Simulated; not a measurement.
# V2N2, r2SCAN +U: a self-consistent calculation at fixed positions

Program: an electronic-structure code (development build), plane waves with its own PAW datasets. The cell is a known structure type with other elements put in, at an estimated volume. It was generated, and needn't be a real material.

## Input

Lengths are in Å, energies in eV and positions fractional. Keys for the starting density, mixing and convergence are left out.

```yaml
crystal:
  lattice:
    - [2.16371143, 2.16371143, 0.0]
    - [-2.16371143, 2.16371143, 0.0]
    - [0.0, 0.0, 4.32742286]
  symmetry: { detect: false, time_reversal: true }
  atoms:
    - { symbol: V, position: [0.0, 0.0, 0.0], spin: 2.0 }
    - { symbol: V, position: [0.5, 0.5, 0.5], spin: -2.0 }
    - { symbol: "N", position: [0.0, 0.0, 0.5] }
    - { symbol: "N", position: [0.5, 0.5, 0.0] }
kpoints:
  mp_grid: { grid: [6, 6, 4], shift: [0.5, 0.5, 0.0] }
magnetization:
  spin_polarized: true
scf:
  occupations: { method: fermi_dirac }
hamiltonian:
  pseudopotentials: { kind: paw }
  xc: r2scan
  hubbard:
    projectors: all-electron-ortho-atomic
    sites: [{ species: V, l: d, u_eff: 2.75 }]
basis:
  ecutwfc: 500
```

## Result

- Free energy: -6604.2908 eV per cell, -1651.0727 eV per atom (its zero depends on the PAW datasets)
- Energy extrapolated to zero smearing: -6604.2866 eV per cell
- Valence electrons: 36
- k-points at the start of the run: 72
- Spin: collinear
- Total spin moment of the cell: about 0.0 μB

Electrons near each atom are the smooth valence density's integral over a sphere (radii in Å: V 1.40, N 1.02). The spheres may overlap, only waves up to 11 Å⁻¹ are summed, and the values aren't ionic charges. The spin moments are the program's own, from other spheres that don't overlap.

| Atom | Electrons | Spin moment, μB |
|---|---|---|
| V 1 | 12.37 | 1.57 |
| V 2 | 12.37 | -1.57 |
| N 3 | 5.02 | 0.02 |
| N 4 | 5.02 | -0.02 |

Long-wave Fourier components of the smooth valence density, as its integral over the cell times exp(-iG·r), in electrons:

| h k l | d, Å | Re | Im |
|---|---|---|---|
| 0 1 1 | 2.498 | 8.46 | 0.00 |
| 0 1 -1 | 2.498 | 8.46 | 0.00 |
| 1 0 1 | 2.498 | 8.48 | 0.00 |
| 1 0 -1 | 2.498 | 8.48 | 0.00 |
| 0 0 2 | 2.164 | 17.1 | 0.00 |
| 1 1 0 | 2.164 | 17.3 | 0.00 |
| 1 -1 0 | 2.164 | 17.3 | 0.00 |
| 1 1 1 | 1.935 | -0.14 | 0.00 |
| 1 1 -1 | 1.935 | 0.14 | 0.00 |
| 1 -1 1 | 1.935 | -0.14 | 0.00 |
| 1 -1 -1 | 1.935 | 0.14 | 0.00 |
| 1 0 2 | 1.767 | -0.13 | 0.00 |
| 1 0 -2 | 1.767 | 0.13 | 0.00 |
| 0 2 0 | 1.530 | 9.83 | 0.00 |

This state isn't known to be the ground state.
